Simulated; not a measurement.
# Fe2F4, r2SCAN: a self-consistent calculation at fixed positions

Program: an electronic-structure code (development build), plane waves with its own PAW datasets. The cell is a known structure type with other elements put in, at an estimated volume. It was generated, and needn't be a real material.

## Input

Lengths are in Å, energies in eV and positions fractional. Keys for the starting density, mixing and convergence are left out.

```yaml
crystal:
  lattice:
    - [4.77090111, 0.0, 0.0]
    - [0.0, 4.77090111, 0.0]
    - [0.0, 0.0, 3.13615984]
  atoms:
    - { symbol: Fe, position: [0.0, 0.0, 0.0], spin: 4.0 }
    - { symbol: Fe, position: [0.5, 0.5, 0.5], spin: -4.0 }
    - { symbol: F, position: [0.304, 0.304, 0.0] }
    - { symbol: F, position: [0.696, 0.696, 0.0] }
    - { symbol: F, position: [0.804, 0.196, 0.5] }
    - { symbol: F, position: [0.196, 0.804, 0.5] }
kpoints:
  mp_grid: { grid: [4, 4, 6], shift: [0.0, 0.0, 0.5] }
magnetization:
  spin_polarized: true
scf:
  occupations: { method: fermi_dirac, width: 0.0421 }
hamiltonian:
  pseudopotentials: { kind: paw }
  xc: r2scan
basis:
  ecutwfc: 500
```

## Result

- Free energy: -12213.2872 eV per cell, -2035.5479 eV per atom (its zero depends on the PAW datasets)
- Energy extrapolated to zero smearing: -12213.2872 eV per cell
- Valence electrons: 60
- k-points at the start of the run: 21
- Spin: collinear
- Total spin moment of the cell: about 0.0 μB

Electrons near each atom are the smooth valence density's integral over a sphere (radii in Å: Fe 1.40, F 0.96). The spheres may overlap, only waves up to 11 Å⁻¹ are summed, and the values aren't ionic charges. The spin moments are the program's own, from other spheres that don't overlap.

| Atom | Electrons | Spin moment, μB |
|---|---|---|
| Fe 1 | 15.46 | 3.44 |
| Fe 2 | 15.46 | -3.44 |
| F 3 | 6.78 | -0.02 |
| F 4 | 6.78 | -0.02 |
| F 5 | 6.78 | 0.02 |
| F 6 | 6.78 | 0.02 |

Long-wave Fourier components of the smooth valence density, as its integral over the cell times exp(-iG·r), in electrons:

| h k l | d, Å | Re | Im |
|---|---|---|---|
| 1 1 0 | 3.373 | 26.5 | 0.00 |
| 1 -1 0 | 3.373 | 26.5 | 0.00 |
| 0 1 1 | 2.621 | 14.2 | 0.00 |
| 0 1 -1 | 2.621 | 14.2 | 0.00 |
| 1 0 1 | 2.621 | 14.2 | 0.00 |
| 1 0 -1 | 2.621 | 14.2 | 0.00 |
| 0 2 0 | 2.385 | 5.01 | 0.00 |
| 2 0 0 | 2.385 | 5.01 | 0.00 |
| 1 1 1 | 2.297 | -16.2 | 0.00 |
| 1 1 -1 | 2.297 | -16.2 | 0.00 |
| 1 -1 1 | 2.297 | 16.2 | 0.00 |
| 1 -1 -1 | 2.297 | 16.2 | 0.00 |
| 1 2 0 | 2.134 | 10.4 | 0.00 |
| 1 -2 0 | 2.134 | -10.4 | 0.00 |

This state isn't known to be the ground state.
